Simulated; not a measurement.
# EuCrV4Si2, PBE +U: a self-consistent calculation at fixed positions

Program: an electronic-structure code (development build), plane waves with its own PAW datasets. The cell is a known structure type with other elements put in, at an estimated volume. It was generated, and needn't be a real material.

## Input

Lengths are in Å, energies in eV and positions fractional. Keys for the starting density, mixing and convergence are left out.

```yaml
crystal:
  lattice:
    - [4.13718628, 0.0, 0.0]
    - [0.0, 4.13718628, 0.0]
    - [0.0, 0.0, 8.2119585]
  atoms:
    - { symbol: Eu, position: [0.0, 0.0, 0.5] }
    - { symbol: Cr, position: [0.0, 0.0, 0.0] }
    - { symbol: V, position: [0.0, 0.5, 0.168] }
    - { symbol: V, position: [0.5, 0.0, 0.168] }
    - { symbol: V, position: [0.0, 0.5, 0.832] }
    - { symbol: V, position: [0.5, 0.0, 0.832] }
    - { symbol: Si, position: [0.5, 0.5, 0.3574] }
    - { symbol: Si, position: [0.5, 0.5, 0.6426] }
kpoints:
  mp_grid: { grid: [4, 4, 3], shift: [0.5, 0.5, 0.5] }
magnetization:
  spin_polarized: true
scf:
  occupations: { method: fermi_dirac }
hamiltonian:
  pseudopotentials: { kind: paw }
  xc: pbe
  hubbard:
    projectors: all-electron-ortho-atomic
    sites:
      - { species: Cr, l: d, u_eff: 3.34 }
      - { species: Eu, l: f, u_eff: 2.53 }
basis:
  ecutwfc: 420
```

## Result

- Free energy: -25061.3263 eV per cell, -3132.6658 eV per atom (its zero depends on the PAW datasets)
- Energy extrapolated to zero smearing: -25061.1662 eV per cell
- Valence electrons: 91
- k-points at the start of the run: 6
- Spin: collinear
- Total spin moment of the cell: about 5.0 μB

Electrons near each atom are the smooth valence density's integral over a sphere (radii in Å: Eu 1.40, Cr 1.40, V 1.40, Si 1.40). The spheres may overlap, only waves up to 11 Å⁻¹ are summed, and the values aren't ionic charges. The spin moments are the program's own, from other spheres that don't overlap.

| Atom | Electrons | Spin moment, μB |
|---|---|---|
| Eu 1 | 14.86 | 6.71 |
| Cr 2 | 13.87 | 2.09 |
| V 3 | 12.18 | -0.87 |
| V 4 | 12.18 | -0.87 |
| V 5 | 12.18 | -0.87 |
| V 6 | 12.18 | -0.87 |
| Si 7 | 3.59 | 0.00 |
| Si 8 | 3.59 | 0.00 |

Long-wave Fourier components of the smooth valence density, as its integral over the cell times exp(-iG·r), in electrons:

| h k l | d, Å | Re | Im |
|---|---|---|---|
| 0 0 1 | 8.212 | 17.3 | 0.00 |
| 0 1 0 | 4.137 | 19.3 | 0.00 |
| 1 0 0 | 4.137 | 19.3 | 0.00 |
| 0 0 2 | 4.106 | 1.78 | 0.00 |
| 0 1 1 | 3.695 | 1.40 | 0.00 |
| 0 1 -1 | 3.695 | 1.40 | 0.00 |
| 1 0 1 | 3.695 | 1.40 | 0.00 |
| 1 0 -1 | 3.695 | 1.40 | 0.00 |
| 1 1 0 | 2.925 | -11.8 | 0.00 |
| 1 -1 0 | 2.925 | -11.8 | 0.00 |
| 0 1 2 | 2.914 | 19.1 | 0.00 |
| 0 1 -2 | 2.914 | 19.1 | 0.00 |
| 1 0 2 | 2.914 | 19.1 | 0.00 |
| 1 0 -2 | 2.914 | 19.1 | 0.00 |

This state isn't known to be the ground state.
